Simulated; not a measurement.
# ScPd, r2SCAN: a self-consistent calculation at fixed positions

Program: an electronic-structure code (development build), plane waves with its own PAW datasets. The cell is a known structure type with other elements put in, then strained and with its atoms displaced. It was generated, and needn't be a real material.

## Input

Lengths are in Å, energies in eV and positions fractional. Keys for the starting density, mixing and convergence are left out.

```yaml
crystal:
  lattice:
    - [3.249239, 0.034391, 0.014099]
    - [0.034391, 3.275332, -0.00144]
    - [0.014099, -0.00144, 3.355538]
  atoms:
    - { symbol: Sc, position: [0.539726, 0.403029, 0.492698] }
    - { symbol: Pd, position: [0.956038, 0.96528, 0.953877] }
kpoints:
  mp_grid: { grid: [6, 6, 5], shift: [0.5, 0.5, 0.0] }
magnetization:
  spin_polarized: false
scf:
  occupations: { method: fermi_dirac }
  lower_state_search: "off"
hamiltonian:
  pseudopotentials: { kind: paw }
  xc: r2scan
basis:
  ecutwfc: 500
```

## Result

- Free energy: -9127.8824 eV per cell, -4563.9412 eV per atom (its zero depends on the PAW datasets)
- Energy extrapolated to zero smearing: -9127.8477 eV per cell
- Valence electrons: 29
- k-points at the start of the run: 90
- Spin: not polarised

Electrons near each atom are the smooth valence density's integral over a sphere (radii in Å: Sc 1.40, Pd 1.40). The spheres may overlap, only waves up to 11 Å⁻¹ are summed, and the values aren't ionic charges.

| Atom | Electrons |
|---|---|
| Sc 1 | 9.64 |
| Pd 2 | 17.45 |

Long-wave Fourier components of the smooth valence density, as its integral over the cell times exp(-iG·r), in electrons:

| h k l | d, Å | Re | Im |
|---|---|---|---|
| 0 0 1 | 3.355 | 5.29 | 3.33 |
| 0 1 0 | 3.275 | 6.67 | -1.19 |
| 1 0 0 | 3.249 | 5.44 | 5.09 |
| 0 1 -1 | 2.345 | 13.3 | 1.96 |
| 1 0 1 | 2.344 | 12.5 | 3.91 |
| 0 1 1 | 2.342 | 11.9 | 7.43 |
| 1 1 0 | 2.331 | 12.6 | 6.04 |
| 1 0 -1 | 2.324 | 13.7 | -1.54 |
| 1 -1 0 | 2.282 | 11.9 | -3.09 |
| 1 1 1 | 1.919 | 1.30 | 3.31 |
| 1 1 -1 | 1.910 | 3.00 | 0.20 |
| 1 -1 1 | 1.893 | 3.67 | 5.03 |
| 1 -1 -1 | 1.881 | 4.13 | 1.43 |
| 0 0 2 | 1.678 | 7.53 | 3.25 |

This state isn't known to be the ground state.
